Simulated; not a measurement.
# CmO2, r2SCAN +U: a self-consistent calculation at fixed positions

Program: an electronic-structure code (development build), plane waves with its own PAW datasets. The cell is a known structure type with other elements put in, at an estimated volume. It was generated, and needn't be a real material.

## Input

Lengths are in Å, energies in eV and positions fractional. Keys for the starting density, mixing and convergence are left out.

```yaml
crystal:
  lattice:
    - [0.0, 2.66417961, 2.66417961]
    - [2.66417961, 0.0, 2.66417961]
    - [2.66417961, 2.66417961, 0.0]
  atoms:
    - { symbol: Cm, position: [0.0, 0.0, 0.0], spin: 6.0 }
    - { symbol: O, position: [0.25, 0.25, 0.25] }
    - { symbol: O, position: [0.75, 0.75, 0.75] }
kpoints:
  mp_grid: { grid: [6, 6, 6], shift: [0.0, 0.0, 0.0] }
magnetization:
  spin_polarized: true
scf:
  occupations: { method: gaussian, width: 0.0468 }
hamiltonian:
  pseudopotentials: { kind: paw }
  xc: r2scan
  hubbard:
    projectors: all-electron-ortho-atomic
    sites: [{ species: Cm, l: f, u_eff: 2.35 }]
basis:
  ecutwfc: 500
```

## Result

- Free energy: -17339.6935 eV per cell, -5779.8978 eV per atom (its zero depends on the PAW datasets)
- Energy extrapolated to zero smearing: -17339.6929 eV per cell
- Valence electrons: 30
- k-points at the start of the run: 16
- Spin: collinear
- Total spin moment of the cell: about 6.0 μB

Electrons near each atom are the smooth valence density's integral over a sphere (radii in Å: Cm 1.40, O 0.95). The spheres may overlap, only waves up to 11 Å⁻¹ are summed, and the values aren't ionic charges. The spin moments are the program's own, from other spheres that don't overlap.

| Atom | Electrons | Spin moment, μB |
|---|---|---|
| Cm 1 | 15.50 | 6.00 |
| O 2 | 5.75 | -0.25 |
| O 3 | 5.75 | -0.25 |

Eigenvalues of the Hubbard occupation matrices (spin up; spin down):

- Cm 1 5f: 0.70 0.98 0.98 0.98 1.00 1.00 1.00; 0.02 0.02 0.02 0.03 0.03 0.03 0.09

Long-wave Fourier components of the smooth valence density, as its integral over the cell times exp(-iG·r), in electrons:

| h k l | d, Å | Re | Im |
|---|---|---|---|
| 0 1 0 | 3.076 | 9.80 | 0.00 |
| 1 0 0 | 3.076 | 9.80 | 0.00 |
| 1 1 1 | 3.076 | 9.80 | 0.00 |
| 0 0 1 | 3.076 | 9.80 | 0.00 |
| 0 1 -1 | 1.884 | 10.4 | 0.00 |
| 1 0 -1 | 1.884 | 10.4 | 0.00 |
| 1 1 2 | 1.884 | 10.4 | 0.00 |
| 1 -1 0 | 1.884 | 10.4 | 0.00 |
| 1 2 1 | 1.884 | 10.4 | 0.00 |
| 2 1 1 | 1.884 | 10.4 | 0.00 |
| 0 2 1 | 1.607 | 3.28 | 0.00 |
| 1 -1 1 | 1.607 | 3.28 | 0.00 |
| 1 -1 -1 | 1.607 | 3.28 | 0.00 |
| 2 0 1 | 1.607 | 3.28 | 0.00 |

This state isn't known to be the ground state. An open f shell has many self-consistent states, and a run often ends in a higher one.
